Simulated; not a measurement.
# P6Rh2, PBE0: a self-consistent calculation at fixed positions

Program: an electronic-structure code (development build), plane waves with its own PAW datasets. The cell is a known structure type with other elements put in, at an estimated volume. It was generated, and needn't be a real material.

## Input

Lengths are in Å, energies in eV and positions fractional. Keys for the starting density, mixing and convergence are left out.

```yaml
crystal:
  lattice:
    - [2.522249, -1.804424, -4.561743]
    - [0.0, 3.10123, -4.561743]
    - [3.509512, 1.804424, 4.561743]
  atoms:
    - { symbol: P, position: [0.917, 0.583, 0.75] }
    - { symbol: P, position: [0.25, 0.917, 0.75] }
    - { symbol: P, position: [0.583, 0.25, 0.75] }
    - { symbol: P, position: [0.083, 0.417, 0.25] }
    - { symbol: P, position: [0.75, 0.083, 0.25] }
    - { symbol: P, position: [0.417, 0.75, 0.25] }
    - { symbol: Rh, position: [0.0, 0.0, 0.0] }
    - { symbol: Rh, position: [0.5, 0.5, 0.5] }
kpoints:
  mp_grid: { grid: [2, 2, 2], shift: [0, 0, 0] }
magnetization:
  spin_polarized: false
scf:
  occupations: { method: fermi_dirac, width: 0.0271 }
hamiltonian:
  pseudopotentials: { kind: paw }
  xc: pbe0
basis:
  ecutwfc: 420
```

## Result

The hybrid ran on the mesh above. Its free energy and density were then corrected to a 4×4×4 mesh, by adding the change that a PBE run showed between the two meshes.

- Free energy: -17342.9065 eV per cell, -2167.8633 eV per atom (its zero depends on the PAW datasets)
- Valence electrons: 64
- k-points at the start of the run: 4
- Spin: not polarised

Electrons near each atom are the smooth valence density's integral over a sphere (radii in Å: P 1.39, Rh 1.40). The spheres may overlap, only waves up to 11 Å⁻¹ are summed, and the values aren't ionic charges.

| Atom | Electrons |
|---|---|
| P 1 | 4.54 |
| P 2 | 4.54 |
| P 3 | 4.54 |
| P 4 | 4.54 |
| P 5 | 4.54 |
| P 6 | 4.54 |
| Rh 7 | 17.29 |
| Rh 8 | 17.29 |

Long-wave Fourier components of the smooth valence density, as the integral over the cell of the density times exp(-iG·r), in electrons:

| h k l | d, Å | Re | Im |
|---|---|---|---|
| 0 1 -1 | 4.057 | 26.0 | 0.00 |
| 1 0 -1 | 4.057 | 26.0 | 0.00 |
| 1 1 0 | 4.057 | 26.0 | 0.00 |
| 1 0 1 | 2.994 | 21.4 | 0.00 |
| 0 1 1 | 2.994 | 21.4 | 0.00 |
| 1 1 -2 | 2.994 | 21.4 | 0.00 |
| 1 -1 0 | 2.758 | 15.9 | 0.00 |
| 2 1 -1 | 2.758 | 15.9 | 0.00 |
| 1 2 -1 | 2.758 | 15.9 | 0.00 |
| 0 0 2 | 2.561 | 11.9 | 0.00 |
| 1 -1 1 | 2.428 | 4.58 | 0.00 |
| 1 -1 -1 | 2.428 | -4.58 | 0.00 |
| 2 1 0 | 2.428 | -4.58 | 0.00 |
| 1 2 0 | 2.428 | 4.58 | 0.00 |

This state isn't known to be the ground state.
